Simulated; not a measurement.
# S8Cu4, PBE +U: a self-consistent calculation at fixed positions

Program: an electronic-structure code (development build), plane waves with its own PAW datasets. The cell is a known structure type with other elements put in, at an estimated volume. It was generated, and needn't be a real material.

## Input

Lengths are in Å, energies in eV and positions fractional. Keys for the starting density, mixing and convergence are left out.

```yaml
crystal:
  lattice:
    - [3.08328315, 5.34039935, 0.0]
    - [-1.54164157, 2.67019967, 0.0]
    - [0.0, 0.0, 12.09682274]
  atoms:
    - { symbol: S, position: [0.16665, 0.3334, 0.625] }
    - { symbol: S, position: [0.66665, 0.3334, 0.625] }
    - { symbol: S, position: [0.3333, 0.6667, 0.125] }
    - { symbol: S, position: [0.8333, 0.6667, 0.125] }
    - { symbol: S, position: [0.16665, 0.3334, 0.875] }
    - { symbol: S, position: [0.66665, 0.3334, 0.875] }
    - { symbol: S, position: [0.33335, 0.6667, 0.375] }
    - { symbol: S, position: [0.83335, 0.6667, 0.375] }
    - { symbol: Cu, position: [0.16665, 0.3334, 0.25] }
    - { symbol: Cu, position: [0.66665, 0.3334, 0.25] }
    - { symbol: Cu, position: [0.3333, 0.6667, 0.75] }
    - { symbol: Cu, position: [0.8333, 0.6667, 0.75] }
kpoints:
  mp_grid: { grid: [4, 7, 2], shift: [0.5, 0.0, 0.0] }
magnetization:
  spin_polarized: true
scf:
  occupations: { method: fermi_dirac }
hamiltonian:
  pseudopotentials: { kind: paw }
  xc: pbe
  hubbard:
    projectors: all-electron-ortho-atomic
    sites:
      - { species: Cu, l: d, u_eff: 4.53 }
      - { species: S, l: p, u_eff: 0.0 }
    v: [{ species: [Cu, S], l: [d, p], v: 0.33, r_cut: 2.803 }]
basis:
  ecutwfc: 420
```

## Result

- Free energy: -33709.1900 eV per cell, -2809.0992 eV per atom (its zero depends on the PAW datasets)
- Energy extrapolated to zero smearing: -33709.0591 eV per cell
- Valence electrons: 124
- k-points at the start of the run: 28
- Spin: collinear, with every site's spin moment under 0.01 μB

Electrons near each atom are the smooth valence density's integral over a sphere (radii in Å: S 1.32, Cu 1.40). The spheres may overlap, only waves up to 11 Å⁻¹ are summed, and the values aren't ionic charges.

| Atom | Electrons |
|---|---|
| S 1 | 5.15 |
| S 2 | 5.15 |
| S 3 | 5.15 |
| S 4 | 5.15 |
| S 5 | 5.15 |
| S 6 | 5.15 |
| S 7 | 5.15 |
| S 8 | 5.15 |
| Cu 9 | 19.12 |
| Cu 10 | 19.12 |
| Cu 11 | 19.12 |
| Cu 12 | 19.12 |

Long-wave Fourier components of the smooth valence density, as its integral over the cell times exp(-iG·r), in electrons:

| h k l | d, Å | Re | Im |
|---|---|---|---|
| 0 0 2 | 6.048 | -70.3 | 0.00 |
| 0 0 4 | 3.024 | 37.7 | 0.00 |
| 2 0 0 | 2.670 | -35.5 | -0.01 |
| 0 1 0 | 2.670 | -35.5 | 0.01 |
| 2 1 0 | 2.670 | -35.5 | 0.00 |
| 2 0 1 | 2.607 | -37.6 | -0.01 |
| 2 0 -1 | 2.607 | 37.6 | 0.01 |
| 0 1 1 | 2.607 | -37.6 | 0.01 |
| 0 1 -1 | 2.607 | 37.6 | -0.01 |
| 2 1 1 | 2.607 | 37.6 | 0.00 |
| 2 1 -1 | 2.607 | -37.6 | 0.00 |
| 2 0 2 | 2.443 | 26.2 | 0.01 |
| 2 0 -2 | 2.443 | 26.2 | 0.01 |
| 0 1 2 | 2.443 | 26.2 | -0.01 |

This state isn't known to be the ground state.
